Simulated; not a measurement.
# Pd3Tl3Sm3, PBE: a self-consistent calculation at fixed positions

Program: an electronic-structure code (development build), plane waves with its own PAW datasets. The cell is a known structure type with other elements put in, at an estimated volume. It was generated, and needn't be a real material.

## Input

Lengths are in Å, energies in eV and positions fractional. Keys for the starting density, mixing and convergence are left out.

```yaml
crystal:
  lattice:
    - [3.965015, 6.867602, 0.0]
    - [-3.965015, 6.867602, 0.0]
    - [0.0, 0.0, 3.839125]
  atoms:
    - { symbol: Pd, position: [0.0, 0.0, 0.5] }
    - { symbol: Tl, position: [0.245, 0.755, 0.0] }
    - { symbol: Tl, position: [0.755, 0.0, 0.0] }
    - { symbol: Tl, position: [0.0, 0.245, 0.0] }
    - { symbol: Pd, position: [0.3333, 0.3334, 0.0] }
    - { symbol: Pd, position: [0.6667, 0.6666, 0.0] }
    - { symbol: Sm, position: [0.585, 0.415, 0.5] }
    - { symbol: Sm, position: [0.415, 0.0, 0.5] }
    - { symbol: Sm, position: [0.0, 0.585, 0.5] }
kpoints:
  mp_grid: { grid: [3, 3, 5], shift: [0.0, 0.0, 0.0] }
magnetization:
  spin_polarized: false
scf:
  occupations: { method: fermi_dirac }
  lower_state_search: "off"
hamiltonian:
  pseudopotentials: { kind: paw }
  xc: pbe
basis:
  ecutwfc: 420
```

## Result

- Free energy: -79976.5070 eV per cell, -8886.2786 eV per atom (its zero depends on the PAW datasets)
- Energy extrapolated to zero smearing: -79975.2787 eV per cell
- Valence electrons: 141
- k-points at the start of the run: 12
- Spin: not polarised

Electrons near each atom are the smooth valence density's integral over a sphere (radii in Å: Pd 1.40, Tl 1.40, Sm 1.40). The spheres may overlap, only waves up to 11 Å⁻¹ are summed, and the values aren't ionic charges.

| Atom | Electrons |
|---|---|
| Pd 1 | 17.44 |
| Tl 2 | 11.43 |
| Tl 3 | 11.43 |
| Tl 4 | 11.43 |
| Pd 5 | 17.27 |
| Pd 6 | 17.27 |
| Sm 7 | 13.69 |
| Sm 8 | 13.69 |
| Sm 9 | 13.69 |

Long-wave Fourier components of the smooth valence density, as its integral over the cell times exp(-iG·r), in electrons:

| h k l | d, Å | Re | Im |
|---|---|---|---|
| 0 1 0 | 6.868 | 2.03 | 0.00 |
| 1 1 0 | 6.868 | 2.04 | 0.00 |
| 1 0 0 | 6.868 | 2.04 | 0.00 |
| 1 2 0 | 3.965 | 20.1 | -3.37 |
| 1 -1 0 | 3.965 | 20.1 | -3.37 |
| 2 1 0 | 3.965 | 20.1 | 3.37 |
| 0 0 1 | 3.839 | 7.87 | 0.00 |
| 0 2 0 | 3.434 | 11.3 | 0.00 |
| 2 2 0 | 3.434 | 11.3 | 0.00 |
| 2 0 0 | 3.434 | 11.3 | 0.00 |
| 0 1 1 | 3.351 | -10.3 | 0.00 |
| 0 1 -1 | 3.351 | -10.3 | 0.00 |
| 1 0 1 | 3.351 | -10.3 | 0.00 |
| 1 0 -1 | 3.351 | -10.3 | 0.00 |

This state isn't known to be the ground state.
